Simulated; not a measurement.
# Rb, r2SCAN: a self-consistent calculation at fixed positions

Program: an electronic-structure code (development build), plane waves with its own PAW datasets. The system is an isolated atom, molecule or cluster in a periodic box.

## Input

Lengths are in Å, energies in eV and positions fractional. Keys for the starting density, mixing and convergence are left out.

```yaml
crystal:
  lattice:
    - [8.863829, 0.0, 0.0]
    - [0.0, 9.354974, 0.0]
    - [0.0, 0.0, 8.933885]
  atoms:
    - { symbol: Rb, position: [0.5, 0.5, 0.5], spin: 1.0 }
kpoints:
  mp_grid: { grid: [1, 1, 1], shift: [0.0, 0.0, 0.0] }
magnetization:
  spin_polarized: true
scf:
  occupations: { method: gaussian, width: 0.0336 }
hamiltonian:
  pseudopotentials: { kind: paw }
  xc: r2scan
basis:
  ecutwfc: 500
```

## Result

- Free energy: -3277.4902 eV per cell, -3277.4902 eV per atom (its zero depends on the PAW datasets)
- Energy extrapolated to zero smearing: -3277.4902 eV per cell
- Valence electrons: 9
- k-points at the start of the run: 1
- Spin: collinear
- Total spin moment of the cell: about 1.0 μB

Electrons near each atom are the smooth valence density's integral over a sphere (radii in Å: Rb 1.40). The spheres may overlap, only waves up to 11 Å⁻¹ are summed, and the values aren't ionic charges. The spin moments are the program's own, from other spheres that don't overlap.

| Atom | Electrons | Spin moment, μB |
|---|---|---|
| Rb 1 | 7.42 | 0.78 |

Long-wave Fourier components of the smooth valence density, as its integral over the cell times exp(-iG·r), in electrons:

| h k l | d, Å | Re | Im |
|---|---|---|---|
| 0 1 0 | 9.355 | -7.92 | 0.00 |
| 0 0 1 | 8.934 | -7.81 | 0.00 |
| 1 0 0 | 8.864 | -7.79 | 0.00 |
| 0 1 1 | 6.461 | 7.12 | 0.00 |
| 0 1 -1 | 6.461 | 7.12 | 0.00 |
| 1 1 0 | 6.434 | 7.11 | 0.00 |
| 1 -1 0 | 6.434 | 7.11 | 0.00 |
| 1 0 1 | 6.292 | 7.04 | 0.00 |
| 1 0 -1 | 6.292 | 7.04 | 0.00 |
| 1 1 1 | 5.221 | -6.51 | 0.00 |
| 1 1 -1 | 5.221 | -6.51 | 0.00 |
| 1 -1 1 | 5.221 | -6.51 | 0.00 |
| 1 -1 -1 | 5.221 | -6.51 | 0.00 |
| 0 2 0 | 4.678 | 6.18 | 0.00 |

This state isn't known to be the ground state.
